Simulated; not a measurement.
# Ca4Ga4Pt4, r2SCAN: a self-consistent calculation at fixed positions

Program: an electronic-structure code (development build), plane waves with its own PAW datasets. The cell is a crystal's, with a point defect. It was generated, and needn't be a real material.

## Input

Lengths are in Å, energies in eV and positions fractional. Keys for the starting density, mixing and convergence are left out.

```yaml
crystal:
  lattice:
    - [7.19197, -0.020568, -0.007]
    - [-0.01268, 4.434112, 0.030477]
    - [-0.0074, 0.052263, 7.43205]
  atoms:
    - { symbol: Ca, position: [0.012345, 0.247562, 0.681456] }
    - { symbol: Ga, position: [0.506471, 0.762837, 0.196942] }
    - { symbol: Ca, position: [0.526482, 0.268667, 0.819792] }
    - { symbol: Ca, position: [9.0e-05, 0.714205, 0.314722] }
    - { symbol: Ga, position: [0.160148, 0.249986, 0.081292] }
    - { symbol: Ga, position: [0.32666, 0.748284, 0.581187] }
    - { symbol: Ga, position: [0.654315, 0.25862, 0.419974] }
    - { symbol: Ca, position: [0.837092, 0.739624, 0.929498] }
    - { symbol: Pt, position: [0.29279, 0.243542, 0.407728] }
    - { symbol: Pt, position: [0.19938, 0.761293, 0.904108] }
    - { symbol: Pt, position: [0.803617, 0.233808, 0.111944] }
    - { symbol: Pt, position: [0.702015, 0.723211, 0.590874] }
kpoints:
  mp_grid: { grid: [3, 4, 3], shift: [0.5, 0.5, 0.5] }
magnetization:
  spin_polarized: false
scf:
  occupations: { method: gaussian, width: 0.0307 }
  lower_state_search: "off"
hamiltonian:
  pseudopotentials: { kind: paw }
  xc: r2scan
basis:
  ecutwfc: 500
```

## Result

- Free energy: -72603.6786 eV per cell, -6050.3065 eV per atom (its zero depends on the PAW datasets)
- Energy extrapolated to zero smearing: -72603.6780 eV per cell
- Valence electrons: 164
- k-points at the start of the run: 18
- Spin: not polarised

Electrons near each atom are the smooth valence density's integral over a sphere (radii in Å: Ca 1.40, Ga 1.40, Pt 1.40). The spheres may overlap, only waves up to 11 Å⁻¹ are summed, and the values aren't ionic charges.

| Atom | Electrons |
|---|---|
| Ca 1 | 8.55 |
| Ga 2 | 11.71 |
| Ca 3 | 8.50 |
| Ca 4 | 8.54 |
| Ga 5 | 12.17 |
| Ga 6 | 12.17 |
| Ga 7 | 12.21 |
| Ca 8 | 8.95 |
| Pt 9 | 17.09 |
| Pt 10 | 17.14 |
| Pt 11 | 17.20 |
| Pt 12 | 17.15 |

Long-wave Fourier components of the smooth valence density, as the integral over the cell of the density times exp(-iG·r), in electrons:

| h k l | d, Å | Re | Im |
|---|---|---|---|
| 0 0 1 | 7.431 | -3.57 | -6.96 |
| 1 0 0 | 7.192 | -3.15 | -2.42 |
| 1 0 -1 | 5.173 | 17.5 | -3.67 |
| 1 0 1 | 5.163 | 23.8 | 0.55 |
| 0 1 0 | 4.434 | -2.07 | -0.23 |
| 0 1 1 | 3.831 | -16.4 | -2.98 |
| 0 1 -1 | 3.784 | 24.0 | 0.66 |
| 1 -1 0 | 3.784 | -3.05 | 2.16 |
| 1 1 0 | 3.765 | 2.93 | -8.35 |
| 0 0 2 | 3.716 | 16.5 | -5.67 |
| 2 0 0 | 3.596 | -29.2 | -8.65 |
| 1 -1 -1 | 3.390 | -17.1 | 4.17 |
| 1 1 1 | 3.373 | 10.2 | 4.73 |
| 1 -1 1 | 3.354 | -5.58 | 5.25 |

This state isn't known to be the ground state.
